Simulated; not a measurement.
# Si2Cu4Se8Cd2, r2SCAN: a self-consistent calculation at fixed positions

Program: an electronic-structure code (development build), plane waves with its own PAW datasets. The cell is a crystal's, with a point defect. It was generated, and needn't be a real material.

## Input

Lengths are in Å, energies in eV and positions fractional. Keys for the starting density, mixing and convergence are left out.

```yaml
crystal:
  lattice:
    - [7.770695, 0.06692, -0.034789]
    - [0.057058, 6.607778, -0.024774]
    - [-0.02861, -0.023895, 6.42251]
  atoms:
    - { symbol: Si, position: [0.998591, 0.666633, 0.381973] }
    - { symbol: Si, position: [0.513709, 0.320283, 0.839896] }
    - { symbol: Cu, position: [0.260745, 0.199394, 0.346607] }
    - { symbol: Cu, position: [0.220366, 0.834275, 0.88844] }
    - { symbol: Cu, position: [0.755081, 0.144712, 0.396096] }
    - { symbol: Cu, position: [0.747063, 0.821415, 0.881035] }
    - { symbol: Se, position: [0.000849, 0.669412, 0.988098] }
    - { symbol: Se, position: [0.477083, 0.313051, 0.500791] }
    - { symbol: Cd, position: [0.246663, 0.19095, 0.003335] }
    - { symbol: Se, position: [0.263281, 0.854657, 0.507542] }
    - { symbol: Se, position: [0.765298, 0.140954, 0.025007] }
    - { symbol: Se, position: [0.751016, 0.824618, 0.512688] }
    - { symbol: Se, position: [0.991545, 0.352039, 0.514849] }
    - { symbol: Se, position: [0.502259, 0.634461, 0.987187] }
    - { symbol: Se, position: [0.020131, 0.311674, 0.879617] }
    - { symbol: Cd, position: [0.494107, 0.660482, 0.377401] }
kpoints:
  mp_grid: { grid: [3, 3, 3], shift: [0.5, 0.5, 0.5] }
magnetization:
  spin_polarized: false
scf:
  occupations: { method: fermi_dirac }
  lower_state_search: "off"
hamiltonian:
  pseudopotentials: { kind: paw }
  xc: r2scan
basis:
  ecutwfc: 500
```

## Result

- Free energy: -88160.8439 eV per cell, -5510.0527 eV per atom (its zero depends on the PAW datasets)
- Energy extrapolated to zero smearing: -88160.7639 eV per cell
- Valence electrons: 252
- k-points at the start of the run: 14
- Spin: not polarised

Electrons near each atom are the smooth valence density's integral over a sphere (radii in Å: Si 1.40, Cu 1.40, Se 1.40, Cd 1.40). The spheres may overlap, only waves up to 11 Å⁻¹ are summed, and the values aren't ionic charges.

| Atom | Electrons |
|---|---|
| Si 1 | 3.33 |
| Si 2 | 3.54 |
| Cu 3 | 19.07 |
| Cu 4 | 18.74 |
| Cu 5 | 18.72 |
| Cu 6 | 18.84 |
| Se 7 | 15.34 |
| Se 8 | 15.61 |
| Cd 9 | 19.51 |
| Se 10 | 15.21 |
| Se 11 | 15.14 |
| Se 12 | 15.37 |
| Se 13 | 15.29 |
| Se 14 | 15.27 |
| Se 15 | 15.65 |
| Cd 16 | 19.10 |

Long-wave Fourier components of the smooth valence density, as the integral over the cell of the density times exp(-iG·r), in electrons:

| h k l | d, Å | Re | Im |
|---|---|---|---|
| 1 0 0 | 7.770 | -0.67 | -6.89 |
| 0 1 0 | 6.607 | 15.6 | -2.97 |
| 0 0 1 | 6.422 | 2.86 | -1.15 |
| 1 1 0 | 5.076 | -7.57 | -12.9 |
| 1 -1 0 | 4.991 | 17.7 | 23.8 |
| 1 0 -1 | 4.972 | 26.5 | -27.8 |
| 1 0 1 | 4.929 | 21.3 | 13.6 |
| 0 1 -1 | 4.622 | 25.3 | 16.8 |
| 0 1 1 | 4.588 | -22.0 | 16.7 |
| 1 1 -1 | 4.005 | -7.86 | 6.40 |
| 1 1 1 | 3.961 | -5.15 | -6.47 |
| 1 -1 -1 | 3.941 | -0.30 | 4.23 |
| 1 -1 1 | 3.941 | 9.71 | -12.3 |
| 2 0 0 | 3.885 | -35.3 | 2.89 |

This state isn't known to be the ground state.
